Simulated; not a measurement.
# F6Rb2KCr, a composed functional +U: a self-consistent calculation at fixed positions

Program: an electronic-structure code (development build), plane waves with its own PAW datasets. The cell is a slab in vacuum. It was generated, and needn't be a real material.

## Input

Lengths are in Å, energies in eV and positions fractional. Keys for the starting density, mixing and convergence are left out.

```yaml
crystal:
  lattice:
    - [6.333067, 0.0, 0.0]
    - [3.208699, 5.025505, 0.0]
    - [0.0, 0.0, 20.93585908]
  atoms:
    - { symbol: F, position: [0.264055, 0.821495, 0.40600197], spin: 0.0 }
    - { symbol: F, position: [0.442079, 0.448793, 0.53874539], spin: 0.0 }
    - { symbol: F, position: [0.982532, 0.473017, 0.5414472], spin: 0.0 }
    - { symbol: F, position: [0.806925, 0.807997, 0.40759609], spin: 0.0 }
    - { symbol: F, position: [0.805682, 0.264321, 0.41263102], spin: 0.0 }
    - { symbol: F, position: [0.451867, 0.997067, 0.55003743], spin: 0.0 }
    - { symbol: Rb, position: [0.311783, 0.29015, 0.41491379], spin: 0.0 }
    - { symbol: Rb, position: [0.952403, 0.972426, 0.54017547], spin: 0.0 }
    - { symbol: K, position: [0.633277, 0.627473, 0.47805584], spin: 0.0 }
    - { symbol: Cr, position: [0.278327, 0.304036, 0.59399803], spin: 3.0 }
kpoints:
  mp_grid: { grid: [4, 4, 1], shift: [0.0, 0.5, 0.0] }
magnetization:
  spin_polarized: true
scf:
  occupations: { method: gaussian, width: 0.09 }
hamiltonian:
  pseudopotentials: { kind: paw }
  xc: { exchange: r2scan, correlation: pbe }
  hubbard:
    projectors: all-electron-ortho-atomic
    sites: [{ species: Cr, l: d, u_eff: 6.04 }]
efield:
  axis: 3
  dipole_correction: true
basis:
  ecutwfc: 500
```

## Result

- Free energy: -16339.8246 eV per cell, -1633.9825 eV per atom (its zero depends on the PAW datasets)
- Energy extrapolated to zero smearing: -16339.8119 eV per cell
- Valence electrons: 83
- k-points at the start of the run: 8
- Spin: collinear
- Total spin moment of the cell: about 3.0 μB

Electrons near each atom are the smooth valence density's integral over a sphere (radii in Å: F 0.96, Rb 1.40, K 1.40, Cr 1.40). The spheres may overlap, only waves up to 11 Å⁻¹ are summed, and the values aren't ionic charges. The spin moments are the program's own, from other spheres that don't overlap.

| Atom | Electrons | Spin moment, μB |
|---|---|---|
| F 1 | 6.56 | -0.41 |
| F 2 | 6.76 | 0.00 |
| F 3 | 6.78 | -0.01 |
| F 4 | 6.58 | -0.36 |
| F 5 | 6.56 | -0.42 |
| F 6 | 6.81 | -0.01 |
| Rb 7 | 7.46 | 0.00 |
| Rb 8 | 7.46 | 0.00 |
| K 9 | 8.05 | -0.01 |
| Cr 10 | 13.49 | 2.85 |

Eigenvalues of the Hubbard occupation matrices (spin up; spin down):

- Cr 10 3d: 0.14 0.97 0.98 0.99 0.99; 0.03 0.04 0.04 0.07 0.10

Long-wave Fourier components of the smooth valence density, as its integral over the cell times exp(-iG·r), in electrons:

| h k l | d, Å | Re | Im |
|---|---|---|---|
| 0 0 1 | 20.936 | -74.2 | -1.78 |
| 0 0 2 | 10.468 | 50.8 | 1.66 |
| 0 0 3 | 6.979 | -20.9 | 1.48 |
| 1 1 0 | 5.378 | -11.0 | 4.08 |
| 1 0 0 | 5.338 | -5.04 | -8.17 |
| 0 0 4 | 5.234 | -6.23 | -7.36 |
| 1 1 1 | 5.209 | 5.55 | -10.2 |
| 1 1 -1 | 5.209 | 13.0 | 4.58 |
| 1 0 1 | 5.172 | 12.3 | 4.48 |
| 1 0 -1 | 5.172 | -2.69 | 7.74 |
| 0 1 0 | 5.026 | -5.57 | -8.54 |
| 0 1 1 | 4.887 | 12.9 | 3.98 |
| 0 1 -1 | 4.887 | -1.81 | 9.64 |
| 1 1 2 | 4.784 | 1.61 | 11.8 |

This state isn't known to be the ground state.
